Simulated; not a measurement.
# YGe2Co2, PBE with spin-orbit coupling: a self-consistent calculation at fixed positions

Program: an electronic-structure code (development build), plane waves with its own PAW datasets. The cell is a known structure type with other elements put in, at an estimated volume. It was generated, and needn't be a real material.

## Input

Lengths are in Å, energies in eV and positions fractional. Keys for the starting density, mixing and convergence are left out.

```yaml
crystal:
  lattice:
    - [0.0, 4.011481, 0.0]
    - [4.011481, 0.0, 0.0]
    - [2.00574, 2.00574, -5.093744]
  atoms:
    - { symbol: "Y", position: [0.0, 0.0, 0.0] }
    - { symbol: Ge, position: [0.3725, 0.3725, 0.255] }
    - { symbol: Ge, position: [0.6275, 0.6275, 0.745] }
    - { symbol: Co, position: [0.75, 0.25, 0.5], spin: 3, spin_axis: [0.34402, 0.34402, -0.87367] }
    - { symbol: Co, position: [0.25, 0.75, 0.5], spin: 3, spin_axis: [0.34402, 0.34402, -0.87367] }
kpoints:
  mp_grid: { grid: [5, 5, 4], shift: [0.0, 0.0, 0.5] }
magnetization:
  noncollinear: true
  spin_orbit: true
scf:
  occupations: { method: fermi_dirac, width: 0.0106 }
hamiltonian:
  pseudopotentials: { kind: paw_fr }
  xc: pbe
basis:
  ecutwfc: 420
```

## Result

- Free energy: -22695.3959 eV per cell, -4539.0792 eV per atom (its zero depends on the PAW datasets)
- Energy extrapolated to zero smearing: -22695.3957 eV per cell
- Valence electrons: 73
- k-points at the start of the run: 30
- Spin: spinor wavefunctions, with every site's spin moment under 0.01 μB

Electrons near each atom are the smooth valence density's integral over a sphere (radii in Å: Y 1.40, Ge 1.40, Co 1.39). The spheres may overlap, only waves up to 11 Å⁻¹ are summed, and the values aren't ionic charges.

| Atom | Electrons |
|---|---|
| Y 1 | 8.84 |
| Ge 2 | 13.34 |
| Ge 3 | 13.34 |
| Co 4 | 16.81 |
| Co 5 | 16.81 |

Long-wave Fourier components of the smooth valence density, as its integral over the cell times exp(-iG·r), in electrons:

| h k l | d, Å | Re | Im |
|---|---|---|---|
| 0 0 1 | 5.094 | -23.0 | 0.00 |
| 0 1 0 | 3.732 | -8.52 | 0.00 |
| 1 0 0 | 3.732 | -8.52 | 0.00 |
| 0 1 1 | 3.732 | -8.52 | 0.00 |
| 1 0 1 | 3.732 | -8.52 | 0.00 |
| 1 -1 0 | 2.837 | -0.96 | 0.00 |
| 1 1 1 | 2.837 | -0.96 | 0.00 |
| 0 1 -1 | 2.592 | 17.4 | 0.00 |
| 1 0 -1 | 2.592 | 17.4 | 0.00 |
| 0 1 2 | 2.592 | 17.4 | 0.00 |
| 1 0 2 | 2.592 | 17.4 | 0.00 |
| 0 0 2 | 2.547 | 9.55 | 0.00 |
| 1 1 0 | 2.478 | 26.0 | 0.00 |
| 1 -1 1 | 2.478 | 26.0 | 0.00 |

This state isn't known to be the ground state.
